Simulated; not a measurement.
# Bi4, r2SCAN: a self-consistent calculation at fixed positions

Program: an electronic-structure code (development build), plane waves with its own PAW datasets. The cell is disordered. It was generated, and needn't be a real material.

## Input

Lengths are in Å, energies in eV and positions fractional. Keys for the starting density, mixing and convergence are left out.

```yaml
crystal:
  lattice:
    - [5.52771, 0.288888, -1.098618]
    - [-0.704408, 5.551932, 0.346065]
    - [-0.511628, 0.410075, 5.261029]
  atoms:
    - { symbol: Bi, position: [0.722668, 0.257148, 0.843838] }
    - { symbol: Bi, position: [0.08648, 0.780423, 0.899612] }
    - { symbol: Bi, position: [0.132219, 0.345332, 0.448636] }
    - { symbol: Bi, position: [0.675759, 0.753727, 0.291796] }
kpoints:
  mp_grid: { grid: [4, 3, 4], shift: [0.5, 0.0, 0.5] }
magnetization:
  spin_polarized: false
scf:
  occupations: { method: fermi_dirac }
  lower_state_search: "off"
hamiltonian:
  pseudopotentials: { kind: paw }
  xc: r2scan
basis:
  ecutwfc: 500
```

## Result

- Free energy: -49642.7098 eV per cell, -12410.6774 eV per atom (its zero depends on the PAW datasets)
- Energy extrapolated to zero smearing: -49642.6548 eV per cell
- Valence electrons: 60
- k-points at the start of the run: 24
- Spin: not polarised

Electrons near each atom are the smooth valence density's integral over a sphere (radii in Å: Bi 1.40). The spheres may overlap, only waves up to 11 Å⁻¹ are summed, and the values aren't ionic charges.

| Atom | Electrons |
|---|---|
| Bi 1 | 12.69 |
| Bi 2 | 12.69 |
| Bi 3 | 12.68 |
| Bi 4 | 12.69 |

Long-wave Fourier components of the smooth valence density, as its integral over the cell times exp(-iG·r), in electrons:

| h k l | d, Å | Re | Im |
|---|---|---|---|
| 0 1 0 | 5.538 | -4.78 | 1.89 |
| 1 0 0 | 5.406 | 10.9 | 7.47 |
| 0 0 1 | 5.039 | 1.80 | 1.59 |
| 1 0 -1 | 4.328 | -0.46 | 0.17 |
| 0 1 1 | 3.999 | 16.3 | 10.0 |
| 1 -1 0 | 3.957 | -2.10 | 2.94 |
| 1 1 0 | 3.786 | -2.23 | 2.92 |
| 1 -1 -1 | 3.686 | -26.3 | 0.17 |
| 0 1 -1 | 3.504 | -2.70 | 4.82 |
| 1 0 1 | 3.265 | 1.60 | 10.1 |
| 1 1 -1 | 3.188 | 27.3 | -12.5 |
| 1 1 1 | 2.888 | 9.50 | 25.0 |
| 0 2 0 | 2.769 | -23.6 | 10.3 |
| 1 -1 1 | 2.743 | 1.60 | -27.3 |

This state isn't known to be the ground state.
